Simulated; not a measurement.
# CdI, Hartree-Fock: a self-consistent calculation at fixed positions

Program: an electronic-structure code (development build), plane waves with its own PAW datasets. The cell is a known structure type with other elements put in, at an estimated volume. It was generated, and needn't be a real material.

## Input

Lengths are in Å, energies in eV and positions fractional. Keys for the starting density, mixing and convergence are left out.

```yaml
crystal:
  lattice:
    - [0.0, 3.327701, 3.327701]
    - [3.327701, 0.0, 3.327701]
    - [3.327701, 3.327701, 0.0]
  atoms:
    - { symbol: Cd, position: [0.0, 0.0, 0.0] }
    - { symbol: I, position: [0.5, 0.5, 0.5] }
kpoints:
  mp_grid: { grid: [3, 3, 3], shift: [0, 0, 0] }
magnetization:
  spin_polarized: false
scf:
  occupations: { method: fermi_dirac }
hamiltonian:
  pseudopotentials: { kind: paw }
  xc: hf
basis:
  ecutwfc: 420
```

## Result

The hybrid ran on the mesh above. Its free energy and density were then corrected to a 5×5×5 mesh, by adding the change that a PBE run showed between the two meshes.

- Free energy: -15647.2469 eV per cell, -7823.6235 eV per atom (its zero depends on the PAW datasets)
- Valence electrons: 37
- k-points at the start of the run: 4
- Spin: not polarised

Electrons near each atom are the smooth valence density's integral over a sphere (radii in Å: Cd 1.40, I 1.40). The spheres may overlap, only waves up to 11 Å⁻¹ are summed, and the values aren't ionic charges.

| Atom | Electrons |
|---|---|
| Cd 1 | 18.48 |
| I 2 | 15.07 |

Long-wave Fourier components of the smooth valence density, as its integral over the cell times exp(-iG·r), in electrons:

| h k l | d, Å | Re | Im |
|---|---|---|---|
| 0 0 1 | 3.842 | 3.27 | 0.00 |
| 0 1 0 | 3.842 | 3.27 | 0.00 |
| 1 0 0 | 3.842 | 3.27 | 0.00 |
| 1 1 1 | 3.842 | 3.27 | 0.00 |
| 0 1 1 | 3.328 | 25.3 | 0.00 |
| 1 0 1 | 3.328 | 25.3 | 0.00 |
| 1 1 0 | 3.328 | 25.3 | 0.00 |
| 0 1 -1 | 2.353 | 19.0 | 0.00 |
| 1 0 -1 | 2.353 | 19.0 | 0.00 |
| 1 1 2 | 2.353 | 19.0 | 0.00 |
| 1 2 1 | 2.353 | 19.0 | 0.00 |
| 1 -1 0 | 2.353 | 19.0 | 0.00 |
| 2 1 1 | 2.353 | 19.0 | 0.00 |
| 1 1 -1 | 2.007 | 2.98 | 0.00 |

This state isn't known to be the ground state.
